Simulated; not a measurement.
# SbTiO3, r2SCAN: a self-consistent calculation at fixed positions

Program: an electronic-structure code (development build), plane waves with its own PAW datasets. The cell is a known structure type with other elements put in, at an estimated volume. It was generated, and needn't be a real material.

## Input

Lengths are in Å, energies in eV and positions fractional. Keys for the starting density, mixing and convergence are left out.

```yaml
crystal:
  lattice:
    - [3.91395138, 0.0, 0.0]
    - [0.0, 3.91395138, 0.0]
    - [0.0, 0.0, 4.00982728]
  atoms:
    - { symbol: Sb, position: [0.0, 0.0, 0.0] }
    - { symbol: Ti, position: [0.5, 0.5, 0.525] }
    - { symbol: O, position: [0.5, 0.5, 0.072] }
    - { symbol: O, position: [0.5, 0.0, 0.572] }
    - { symbol: O, position: [0.0, 0.5, 0.572] }
kpoints:
  mp_grid: { grid: [5, 5, 5], shift: [0.0, 0.0, 0.5] }
magnetization:
  spin_polarized: false
scf:
  occupations: { method: fermi_dirac, width: 0.1032 }
  lower_state_search: "off"
hamiltonian:
  pseudopotentials: { kind: paw }
  xc: r2scan
basis:
  ecutwfc: 500
```

## Result

- Free energy: -10711.2709 eV per cell, -2142.2542 eV per atom (its zero depends on the PAW datasets)
- Energy extrapolated to zero smearing: -10711.2395 eV per cell
- Valence electrons: 45
- k-points at the start of the run: 18
- Spin: not polarised

Electrons near each atom are the smooth valence density's integral over a sphere (radii in Å: Sb 1.40, Ti 1.40, O 0.95). The spheres may overlap, only waves up to 11 Å⁻¹ are summed, and the values aren't ionic charges.

| Atom | Electrons |
|---|---|
| Sb 1 | 12.65 |
| Ti 2 | 12.00 |
| O 3 | 5.71 |
| O 4 | 5.71 |
| O 5 | 5.71 |

Long-wave Fourier components of the smooth valence density, as its integral over the cell times exp(-iG·r), in electrons:

| h k l | d, Å | Re | Im |
|---|---|---|---|
| 0 0 1 | 4.010 | -2.55 | 3.54 |
| 0 1 0 | 3.914 | -3.14 | 0.00 |
| 1 0 0 | 3.914 | -3.14 | 0.00 |
| 0 1 1 | 2.801 | 11.1 | 0.82 |
| 0 1 -1 | 2.801 | 11.1 | -0.82 |
| 1 0 1 | 2.801 | 11.1 | 0.82 |
| 1 0 -1 | 2.801 | 11.1 | -0.82 |
| 1 1 0 | 2.768 | 10.6 | 0.00 |
| 1 -1 0 | 2.768 | 10.6 | 0.00 |
| 1 1 1 | 2.278 | 10.9 | -3.85 |
| 1 1 -1 | 2.278 | 10.9 | 3.85 |
| 1 -1 1 | 2.278 | 10.9 | -3.85 |
| 1 -1 -1 | 2.278 | 10.9 | 3.85 |
| 0 0 2 | 2.005 | 16.1 | -8.73 |

This state isn't known to be the ground state.
